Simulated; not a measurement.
# SLi2, a composed functional: a self-consistent calculation at fixed positions

Program: an electronic-structure code (development build), plane waves with its own PAW datasets. The cell matches entry 1537944 of the Crystallography Open Database, at 0.988 times its volume per atom.

## Input

Lengths are in Å, energies in eV and positions fractional. Keys for the starting density, mixing and convergence are left out.

```yaml
crystal:
  lattice:
    - [0.0, 2.83280545, 2.83280545]
    - [2.83280545, 0.0, 2.83280545]
    - [2.83280545, 2.83280545, 0.0]
  atoms:
    - { symbol: S, position: [0.0, 0.0, 0.0] }
    - { symbol: Li, position: [0.25, 0.25, 0.25] }
    - { symbol: Li, position: [0.75, 0.75, 0.75] }
kpoints:
  mp_grid: { grid: [6, 6, 6], shift: [0.0, 0.0, 0.0] }
magnetization:
  spin_polarized: false
scf:
  occupations: { method: fermi_dirac }
  lower_state_search: "off"
hamiltonian:
  pseudopotentials: { kind: paw }
  xc: { exchange: { rpw86: 0.39, b88: 0.61 }, correlation: lyp }
basis:
  ecutwfc: 420
```

## Result

- Free energy: -1326.1557 eV per cell, -442.0519 eV per atom (its zero depends on the PAW datasets)
- Energy extrapolated to zero smearing: -1326.1557 eV per cell
- Valence electrons: 12
- k-points at the start of the run: 16
- Spin: not polarised

Electrons near each atom are the smooth valence density's integral over a sphere (radii in Å: S 1.32, Li 1.40). The spheres may overlap, only waves up to 11 Å⁻¹ are summed, and the values aren't ionic charges.

| Atom | Electrons |
|---|---|
| S 1 | 5.46 |
| Li 2 | 2.91 |
| Li 3 | 2.91 |

Long-wave Fourier components of the smooth valence density, as its integral over the cell times exp(-iG·r), in electrons:

| h k l | d, Å | Re | Im |
|---|---|---|---|
| 0 1 0 | 3.271 | 3.16 | 0.00 |
| 1 0 0 | 3.271 | 3.16 | 0.00 |
| 1 1 1 | 3.271 | 3.16 | 0.00 |
| 0 0 1 | 3.271 | 3.16 | 0.00 |
| 0 1 1 | 2.833 | -1.17 | 0.00 |
| 1 0 1 | 2.833 | -1.17 | 0.00 |
| 1 1 0 | 2.833 | -1.17 | 0.00 |
| 1 1 2 | 2.003 | 3.78 | 0.00 |
| 1 2 1 | 2.003 | 3.78 | 0.00 |
| 1 -1 0 | 2.003 | 3.78 | 0.00 |
| 2 1 1 | 2.003 | 3.78 | 0.00 |
| 0 1 -1 | 2.003 | 3.78 | 0.00 |
| 1 0 -1 | 2.003 | 3.78 | 0.00 |
| 0 2 1 | 1.708 | 0.22 | 0.00 |

This state isn't known to be the ground state.
